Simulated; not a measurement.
# Os2Ga4, HSE06: a self-consistent calculation at fixed positions

Program: an electronic-structure code (development build), plane waves with its own PAW datasets. The cell is strained, with displaced atoms. It was generated, and needn't be a real material.

## Input

Lengths are in Å, energies in eV and positions fractional. Keys for the starting density, mixing and convergence are left out.

```yaml
crystal:
  lattice:
    - [-0.024259, 4.64943, -0.025141]
    - [0.057465, -2.347912, 4.207504]
    - [3.977401, 2.303624, 0.030148]
  atoms:
    - { symbol: Os, position: [0.970059, 0.99859, 0.011398] }
    - { symbol: Os, position: [0.260686, 0.49029, 0.491538] }
    - { symbol: Ga, position: [0.662039, 0.999335, 0.649305] }
    - { symbol: Ga, position: [0.311089, 0.003225, 0.344938] }
    - { symbol: Ga, position: [0.585113, 0.493584, 0.83669] }
    - { symbol: Ga, position: [0.930542, 0.520472, 0.14949] }
kpoints:
  mp_grid: { grid: [3, 3, 3], shift: [0, 0, 0] }
magnetization:
  spin_polarized: false
scf:
  occupations: { method: gaussian, width: 0.0516 }
hamiltonian:
  pseudopotentials: { kind: paw }
  xc: hse06
basis:
  ecutwfc: 420
```

## Result

The hybrid ran on the mesh above. Its free energy and density were then corrected to a 5×4×5 mesh, by adding the change that a PBE run showed between the two meshes.

- Free energy: -37906.4904 eV per cell, -6317.7484 eV per atom (its zero depends on the PAW datasets)
- Valence electrons: 84
- k-points at the start of the run: 14
- Spin: not polarised

Electrons near each atom are the smooth valence density's integral over a sphere (radii in Å: Os 1.40, Ga 1.40). The spheres may overlap, only waves up to 11 Å⁻¹ are summed, and the values aren't ionic charges.

| Atom | Electrons |
|---|---|
| Os 1 | 15.29 |
| Os 2 | 15.29 |
| Ga 3 | 12.78 |
| Ga 4 | 12.76 |
| Ga 5 | 12.73 |
| Ga 6 | 12.76 |

Long-wave Fourier components of the smooth valence density, as its integral over the cell times exp(-iG·r), in electrons:

| h k l | d, Å | Re | Im |
|---|---|---|---|
| 0 1 0 | 4.194 | 0.12 | 0.14 |
| 0 0 1 | 3.989 | -0.47 | -1.17 |
| 1 -1 0 | 3.665 | 3.29 | 1.13 |
| 1 0 1 | 3.612 | 1.52 | 1.58 |
| 1 0 0 | 3.608 | 1.34 | -0.19 |
| 1 -1 1 | 3.607 | 0.08 | -2.65 |
| 0 1 1 | 2.922 | -1.45 | 0.37 |
| 0 1 -1 | 2.860 | -3.63 | 2.03 |
| 2 -1 1 | 2.325 | -0.48 | 6.01 |
| 1 -2 0 | 2.320 | -1.77 | 3.43 |
| 1 1 1 | 2.293 | 0.11 | 2.16 |
| 1 -2 1 | 2.290 | 0.21 | 1.17 |
| 1 1 0 | 2.277 | -1.32 | 1.16 |
| 1 -1 -1 | 2.249 | 19.1 | -18.7 |

This state isn't known to be the ground state.
